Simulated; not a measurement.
# ScO6Ba2Tb, r2SCAN: a self-consistent calculation at fixed positions

Program: an electronic-structure code (development build), plane waves with its own PAW datasets. The cell is a known structure type with other elements put in, then strained and with its atoms displaced. It was generated, and needn't be a real material.

## Input

Lengths are in Å, energies in eV and positions fractional. Keys for the starting density, mixing and convergence are left out.

```yaml
crystal:
  lattice:
    - [-0.017723, 5.995084, -0.015636]
    - [6.04457, -0.017723, 0.013226]
    - [3.004051, 2.999761, -4.260367]
  atoms:
    - { symbol: Sc, position: [0.481285, 0.484489, 0.023382] }
    - { symbol: O, position: [0.306316, 0.238466, 0.986057] }
    - { symbol: O, position: [0.24125, 0.708603, 0.99691] }
    - { symbol: O, position: [0.707727, 0.758541, 0.010336] }
    - { symbol: O, position: [0.762005, 0.299398, 0.006067] }
    - { symbol: Ba, position: [0.741674, 0.254774, 0.495636] }
    - { symbol: Ba, position: [0.265717, 0.742737, 0.481777] }
    - { symbol: O, position: [0.272276, 0.256332, 0.479836] }
    - { symbol: O, position: [0.723859, 0.731162, 0.548293] }
    - { symbol: Tb, position: [0.009701, 0.022745, 0.974604] }
kpoints:
  mp_grid: { grid: [4, 4, 4], shift: [0.0, 0.5, 0.5] }
magnetization:
  spin_polarized: false
scf:
  occupations: { method: fermi_dirac, width: 0.0331 }
  lower_state_search: standard
hamiltonian:
  pseudopotentials: { kind: paw }
  xc: r2scan
basis:
  ecutwfc: 500
```

## Result

- Free energy: -27445.6356 eV per cell, -2744.5636 eV per atom (its zero depends on the PAW datasets)
- Energy extrapolated to zero smearing: -27445.6311 eV per cell
- Valence electrons: 86
- k-points at the start of the run: 32
- Spin: not polarised

Electrons near each atom are the smooth valence density's integral over a sphere (radii in Å: Sc 1.40, O 0.95, Ba 1.40, Tb 1.40). The spheres may overlap, only waves up to 11 Å⁻¹ are summed, and the values aren't ionic charges.

| Atom | Electrons |
|---|---|
| Sc 1 | 10.62 |
| O 2 | 5.67 |
| O 3 | 5.63 |
| O 4 | 5.63 |
| O 5 | 5.65 |
| Ba 6 | 7.35 |
| Ba 7 | 7.35 |
| O 8 | 5.73 |
| O 9 | 5.59 |
| Tb 10 | 16.97 |

Long-wave Fourier components of the smooth valence density, as its integral over the cell times exp(-iG·r), in electrons:

| h k l | d, Å | Re | Im |
|---|---|---|---|
| 0 1 0 | 4.940 | 2.74 | -2.91 |
| 0 1 1 | 4.919 | 4.27 | 0.97 |
| 1 0 1 | 4.915 | 4.75 | 1.85 |
| 1 0 0 | 4.891 | 1.36 | -1.75 |
| 1 -1 0 | 4.269 | 21.2 | 0.69 |
| 0 0 1 | 4.259 | 21.8 | 1.26 |
| 1 1 1 | 4.244 | 21.1 | -1.30 |
| 1 -1 1 | 3.025 | 15.2 | 2.88 |
| 0 2 1 | 3.022 | 17.3 | -0.46 |
| 1 1 2 | 3.007 | 15.0 | 2.47 |
| 1 1 0 | 3.005 | 15.1 | -1.52 |
| 1 -1 -1 | 3.005 | 15.0 | -1.81 |
| 2 0 1 | 2.998 | 16.8 | 1.46 |
| 1 -2 0 | 2.583 | 12.5 | 2.66 |

This state isn't known to be the ground state.
